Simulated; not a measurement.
# O8Ge2Bi2, r2SCAN: a self-consistent calculation at fixed positions

Program: an electronic-structure code (development build), plane waves with its own PAW datasets. The cell is a known structure type with other elements put in, at an estimated volume. It was generated, and needn't be a real material.

## Input

Lengths are in Å, energies in eV and positions fractional. Keys for the starting density, mixing and convergence are left out.

```yaml
crystal:
  lattice:
    - [3.927811, 0.0, 0.0]
    - [1.963906, -7.62951, 0.0]
    - [0.0, 0.0, -5.662023]
  atoms:
    - { symbol: O, position: [0.188, 0.624, 0.515] }
    - { symbol: O, position: [0.812, 0.376, 0.015] }
    - { symbol: O, position: [0.812, 0.376, 0.485] }
    - { symbol: O, position: [0.188, 0.624, 0.985] }
    - { symbol: Ge, position: [0.0839, 0.8322, 0.75] }
    - { symbol: Ge, position: [0.9161, 0.1678, 0.25] }
    - { symbol: Bi, position: [0.312, 0.376, 0.75] }
    - { symbol: Bi, position: [0.688, 0.624, 0.25] }
    - { symbol: O, position: [0.591, 0.818, 0.75] }
    - { symbol: O, position: [0.409, 0.182, 0.25] }
    - { symbol: O, position: [0.0, 0.0, 0.0] }
    - { symbol: O, position: [0.0, 0.0, 0.5] }
kpoints:
  mp_grid: { grid: [5, 3, 3], shift: [0.5, 0.0, 0.5] }
magnetization:
  spin_polarized: false
scf:
  occupations: { method: fermi_dirac }
  lower_state_search: "off"
hamiltonian:
  pseudopotentials: { kind: paw }
  xc: r2scan
basis:
  ecutwfc: 500
```

## Result

- Free energy: -37968.8407 eV per cell, -3164.0701 eV per atom (its zero depends on the PAW datasets)
- Energy extrapolated to zero smearing: -37968.7014 eV per cell
- Valence electrons: 106
- k-points at the start of the run: 16
- Spin: not polarised

Electrons near each atom are the smooth valence density's integral over a sphere (radii in Å: O 0.95, Ge 1.40, Bi 1.40). The spheres may overlap, only waves up to 11 Å⁻¹ are summed, and the values aren't ionic charges.

| Atom | Electrons |
|---|---|
| O 1 | 5.64 |
| O 2 | 5.64 |
| O 3 | 5.64 |
| O 4 | 5.64 |
| Ge 5 | 13.54 |
| Ge 6 | 13.54 |
| Bi 7 | 12.49 |
| Bi 8 | 12.49 |
| O 9 | 5.59 |
| O 10 | 5.59 |
| O 11 | 5.63 |
| O 12 | 5.63 |

Long-wave Fourier components of the smooth valence density, as its integral over the cell times exp(-iG·r), in electrons:

| h k l | d, Å | Re | Im |
|---|---|---|---|
| 0 1 0 | 7.630 | -6.03 | 0.00 |
| 0 1 1 | 4.547 | -15.7 | 0.00 |
| 0 1 -1 | 4.547 | 15.7 | 0.00 |
| 0 2 0 | 3.815 | -6.87 | 0.00 |
| 1 1 0 | 3.804 | 20.2 | 0.00 |
| 1 0 0 | 3.804 | 20.2 | 0.00 |
| 0 2 1 | 3.164 | -38.2 | 0.00 |
| 0 2 -1 | 3.164 | 38.2 | 0.00 |
| 1 1 1 | 3.157 | -21.5 | 0.00 |
| 1 1 -1 | 3.157 | 21.5 | 0.00 |
| 1 0 1 | 3.157 | 21.5 | 0.00 |
| 1 0 -1 | 3.157 | -21.5 | 0.00 |
| 1 2 0 | 3.109 | 8.21 | 0.00 |
| 1 -1 0 | 3.109 | 8.21 | 0.00 |

This state isn't known to be the ground state.
